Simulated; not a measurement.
# CeAu2In, PBEsol: a self-consistent calculation at fixed positions

Program: an electronic-structure code (development build), plane waves with its own PAW datasets. The cell is disordered. It was generated, and needn't be a real material.

## Input

Lengths are in Å, energies in eV and positions fractional. Keys for the starting density, mixing and convergence are left out.

```yaml
crystal:
  lattice:
    - [5.17659, 0.334765, -0.337845]
    - [0.451379, 4.701779, 0.213173]
    - [-0.238876, -0.056963, 4.025205]
  atoms:
    - { symbol: Ce, position: [0.710965, 0.45854, 0.866088] }
    - { symbol: Au, position: [0.479298, 0.974193, 0.392116] }
    - { symbol: Au, position: [0.243543, 0.510401, 0.263142] }
    - { symbol: In, position: [0.978261, 0.006625, 0.427424] }
kpoints:
  mp_grid: { grid: [4, 4, 5], shift: [0.5, 0.5, 0.0] }
magnetization:
  spin_polarized: false
scf:
  occupations: { method: fermi_dirac }
  lower_state_search: "off"
hamiltonian:
  pseudopotentials: { kind: paw }
  xc: pbesol
basis:
  ecutwfc: 420
```

## Result

- Free energy: -38025.2497 eV per cell, -9506.3124 eV per atom (its zero depends on the PAW datasets)
- Energy extrapolated to zero smearing: -38025.1028 eV per cell
- Valence electrons: 63
- k-points at the start of the run: 40
- Spin: not polarised

Electrons near each atom are the smooth valence density's integral over a sphere (radii in Å: Ce 1.40, Au 1.40, In 1.40). The spheres may overlap, only waves up to 11 Å⁻¹ are summed, and the values aren't ionic charges.

| Atom | Electrons |
|---|---|
| Ce 1 | 9.31 |
| Au 2 | 18.02 |
| Au 3 | 17.96 |
| In 4 | 11.70 |

Long-wave Fourier components of the smooth valence density, as its integral over the cell times exp(-iG·r), in electrons:

| h k l | d, Å | Re | Im |
|---|---|---|---|
| 1 0 0 | 5.091 | -6.74 | -8.53 |
| 0 1 0 | 4.665 | 2.45 | 1.06 |
| 0 0 1 | 3.997 | -16.2 | -22.3 |
| 1 1 0 | 3.753 | -0.92 | 5.20 |
| 1 0 -1 | 3.364 | 18.8 | 1.90 |
| 1 -1 0 | 3.193 | -5.91 | 9.09 |
| 0 1 1 | 3.106 | -15.5 | -4.40 |
| 0 1 -1 | 2.969 | -20.2 | 0.09 |
| 1 0 1 | 2.962 | -13.6 | 6.62 |
| 1 1 -1 | 2.821 | -8.78 | -6.09 |
| 1 1 1 | 2.658 | 14.0 | 3.10 |
| 1 -1 -1 | 2.645 | -11.4 | -9.26 |
| 2 0 0 | 2.545 | 2.90 | 1.87 |
| 2 1 0 | 2.403 | 25.5 | 7.26 |

This state isn't known to be the ground state.
